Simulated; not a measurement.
# Eu8Gd4, PBE: a self-consistent calculation at fixed positions

Program: an electronic-structure code (development build), plane waves with its own PAW datasets. The cell is a known structure type with other elements put in, then strained and with its atoms displaced. It was generated, and needn't be a real material.

## Input

Lengths are in Å, energies in eV and positions fractional. Keys for the starting density, mixing and convergence are left out.

```yaml
crystal:
  lattice:
    - [6.469228, -0.032973, -0.147738]
    - [-3.26317, 5.767746, 0.065441]
    - [-0.232797, -0.015335, 10.51943]
  atoms:
    - { symbol: Eu, position: [0.968755, 0.991841, 0.008846] }
    - { symbol: Eu, position: [0.001562, 0.007799, 0.48949] }
    - { symbol: Gd, position: [0.341179, 0.634925, 0.06003] }
    - { symbol: Gd, position: [0.68676, 0.345469, 0.582109] }
    - { symbol: Gd, position: [0.372647, 0.677911, 0.440621] }
    - { symbol: Gd, position: [0.644168, 0.304352, 0.940189] }
    - { symbol: Eu, position: [0.845957, 0.652439, 0.259916] }
    - { symbol: Eu, position: [0.149346, 0.801296, 0.752893] }
    - { symbol: Eu, position: [0.330802, 0.181782, 0.250281] }
    - { symbol: Eu, position: [0.186651, 0.343961, 0.723809] }
    - { symbol: Eu, position: [0.822786, 0.179055, 0.247968] }
    - { symbol: Eu, position: [0.664701, 0.839101, 0.734057] }
kpoints:
  mp_grid: { grid: [3, 3, 2], shift: [0.0, 0.5, 0.5] }
magnetization:
  spin_polarized: false
scf:
  occupations: { method: fermi_dirac }
  lower_state_search: "off"
hamiltonian:
  pseudopotentials: { kind: paw }
  xc: pbe
basis:
  ecutwfc: 420
```

## Result

- Free energy: -107378.8840 eV per cell, -8948.2403 eV per atom (its zero depends on the PAW datasets)
- Energy extrapolated to zero smearing: -107374.3881 eV per cell
- Valence electrons: 208
- k-points at the start of the run: 9
- Spin: not polarised

Electrons near each atom are the smooth valence density's integral over a sphere (radii in Å: Eu 1.40, Gd 1.40). The spheres may overlap, only waves up to 11 Å⁻¹ are summed, and the values aren't ionic charges.

| Atom | Electrons |
|---|---|
| Eu 1 | 14.88 |
| Eu 2 | 14.94 |
| Gd 3 | 15.78 |
| Gd 4 | 15.80 |
| Gd 5 | 15.80 |
| Gd 6 | 15.78 |
| Eu 7 | 14.91 |
| Eu 8 | 14.88 |
| Eu 9 | 14.93 |
| Eu 10 | 14.91 |
| Eu 11 | 14.93 |
| Eu 12 | 14.92 |

Long-wave Fourier components of the smooth valence density, as its integral over the cell times exp(-iG·r), in electrons:

| h k l | d, Å | Re | Im |
|---|---|---|---|
| 0 0 1 | 10.511 | -3.78 | -0.05 |
| 0 1 0 | 5.751 | 6.07 | -2.20 |
| 1 -1 0 | 5.660 | 13.3 | 5.21 |
| 1 0 0 | 5.611 | 8.14 | 4.61 |
| 0 0 2 | 5.256 | -14.3 | -7.71 |
| 1 -1 -1 | 5.064 | 2.32 | 2.36 |
| 0 1 -1 | 5.052 | 7.72 | -1.56 |
| 0 1 1 | 5.038 | -6.25 | -4.19 |
| 1 0 -1 | 5.035 | -6.19 | 2.15 |
| 1 -1 1 | 4.907 | -6.16 | -5.13 |
| 1 0 1 | 4.868 | 2.08 | -1.58 |
| 1 -1 -2 | 3.926 | -5.21 | 9.49 |
| 1 0 -2 | 3.916 | -8.50 | 2.46 |
| 0 1 -2 | 3.886 | 4.27 | -4.19 |

This state isn't known to be the ground state.
